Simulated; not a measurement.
# Sb2Os, r2SCAN: a self-consistent calculation at fixed positions

Program: an electronic-structure code (development build), plane waves with its own PAW datasets. The cell is a known structure type with other elements put in, at an estimated volume. It was generated, and needn't be a real material.

## Input

Lengths are in Å, energies in eV and positions fractional. Keys for the starting density, mixing and convergence are left out.

```yaml
crystal:
  lattice:
    - [0.0, 3.58107404, 0.0]
    - [3.56285018, 0.0, 0.0]
    - [1.78142509, 1.79053752, -4.37212309]
  atoms:
    - { symbol: Sb, position: [0.339, 0.339, 0.322] }
    - { symbol: Sb, position: [0.661, 0.661, 0.678] }
    - { symbol: Os, position: [0.0, 0.0, 0.0] }
kpoints:
  mp_grid: { grid: [5, 6, 4], shift: [0.5, 0.0, 0.0] }
magnetization:
  spin_polarized: false
scf:
  occupations: { method: fermi_dirac }
  lower_state_search: "off"
hamiltonian:
  pseudopotentials: { kind: paw }
  xc: r2scan
basis:
  ecutwfc: 500
```

## Result

- Free energy: -24392.6940 eV per cell, -8130.8980 eV per atom (its zero depends on the PAW datasets)
- Energy extrapolated to zero smearing: -24392.6692 eV per cell
- Valence electrons: 46
- k-points at the start of the run: 62
- Spin: not polarised

Electrons near each atom are the smooth valence density's integral over a sphere (radii in Å: Sb 1.40, Os 1.40). The spheres may overlap, only waves up to 11 Å⁻¹ are summed, and the values aren't ionic charges.

| Atom | Electrons |
|---|---|
| Sb 1 | 13.32 |
| Sb 2 | 13.32 |
| Os 3 | 14.84 |

Long-wave Fourier components of the smooth valence density, as its integral over the cell times exp(-iG·r), in electrons:

| h k l | d, Å | Re | Im |
|---|---|---|---|
| 0 0 1 | 4.372 | 2.31 | 0.00 |
| 1 0 0 | 3.314 | -0.09 | 0.00 |
| 1 0 1 | 3.314 | -0.08 | 0.00 |
| 0 1 0 | 3.300 | -0.09 | 0.00 |
| 0 1 1 | 3.300 | -0.08 | 0.00 |
| 1 1 1 | 2.526 | 22.6 | 0.00 |
| 1 -1 0 | 2.526 | 22.6 | 0.00 |
| 1 0 -1 | 2.261 | 19.8 | 0.00 |
| 1 0 2 | 2.261 | 19.8 | 0.00 |
| 0 1 2 | 2.256 | 19.7 | 0.00 |
| 0 1 -1 | 2.256 | 19.7 | 0.00 |
| 1 1 0 | 2.187 | 0.20 | 0.00 |
| 1 -1 1 | 2.187 | 0.20 | 0.00 |
| 1 -1 -1 | 2.187 | 0.20 | 0.00 |

This state isn't known to be the ground state.
